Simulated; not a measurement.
# CaAuBi, PBE: a self-consistent calculation at fixed positions

Program: an electronic-structure code (development build), plane waves with its own PAW datasets. The cell matches entry 1510599 of the Crystallography Open Database, at 1.030 times its volume per atom.

## Input

Lengths are in Å, energies in eV and positions fractional. Keys for the starting density, mixing and convergence are left out.

```yaml
crystal:
  lattice:
    - [0.0, 3.459579, 3.459579]
    - [3.459579, 0.0, 3.459579]
    - [3.459579, 3.459579, 0.0]
  atoms:
    - { symbol: Ca, position: [0.0, 0.0, 0.0] }
    - { symbol: Au, position: [0.25, 0.25, 0.25] }
    - { symbol: Bi, position: [0.5, 0.5, 0.5] }
kpoints:
  mp_grid: { grid: [5, 5, 5], shift: [0.0, 0.0, 0.0] }
magnetization:
  spin_polarized: false
scf:
  occupations: { method: fermi_dirac }
  lower_state_search: "off"
hamiltonian:
  pseudopotentials: { kind: paw }
  xc: pbe
basis:
  ecutwfc: 420
```

## Result

- Free energy: -27364.9049 eV per cell, -9121.6350 eV per atom (its zero depends on the PAW datasets)
- Energy extrapolated to zero smearing: -27364.8913 eV per cell
- Valence electrons: 44
- k-points at the start of the run: 10
- Spin: not polarised

Electrons near each atom are the smooth valence density's integral over a sphere (radii in Å: Ca 1.40, Au 1.40, Bi 1.40). The spheres may overlap, only waves up to 11 Å⁻¹ are summed, and the values aren't ionic charges.

| Atom | Electrons |
|---|---|
| Ca 1 | 8.47 |
| Au 2 | 17.88 |
| Bi 3 | 12.88 |

Long-wave Fourier components of the smooth valence density, as the integral over the cell of the density times exp(-iG·r), in electrons:

| h k l | d, Å | Re | Im |
|---|---|---|---|
| 0 0 1 | 3.995 | -3.34 | -14.4 |
| 0 1 0 | 3.995 | -3.34 | -14.4 |
| 1 0 0 | 3.995 | -3.34 | -14.4 |
| 1 1 1 | 3.995 | -3.34 | 14.4 |
| 0 1 1 | 3.460 | 2.21 | 0.00 |
| 1 0 1 | 3.460 | 2.21 | 0.00 |
| 1 1 0 | 3.460 | 2.21 | 0.00 |
| 0 1 -1 | 2.446 | 20.1 | 0.00 |
| 1 0 -1 | 2.446 | 20.1 | 0.00 |
| 1 1 2 | 2.446 | 20.1 | 0.00 |
| 1 2 1 | 2.446 | 20.1 | 0.00 |
| 1 -1 0 | 2.446 | 20.1 | 0.00 |
| 2 1 1 | 2.446 | 20.1 | 0.00 |
| 0 1 2 | 2.086 | -0.87 | 7.46 |

This state isn't known to be the ground state.
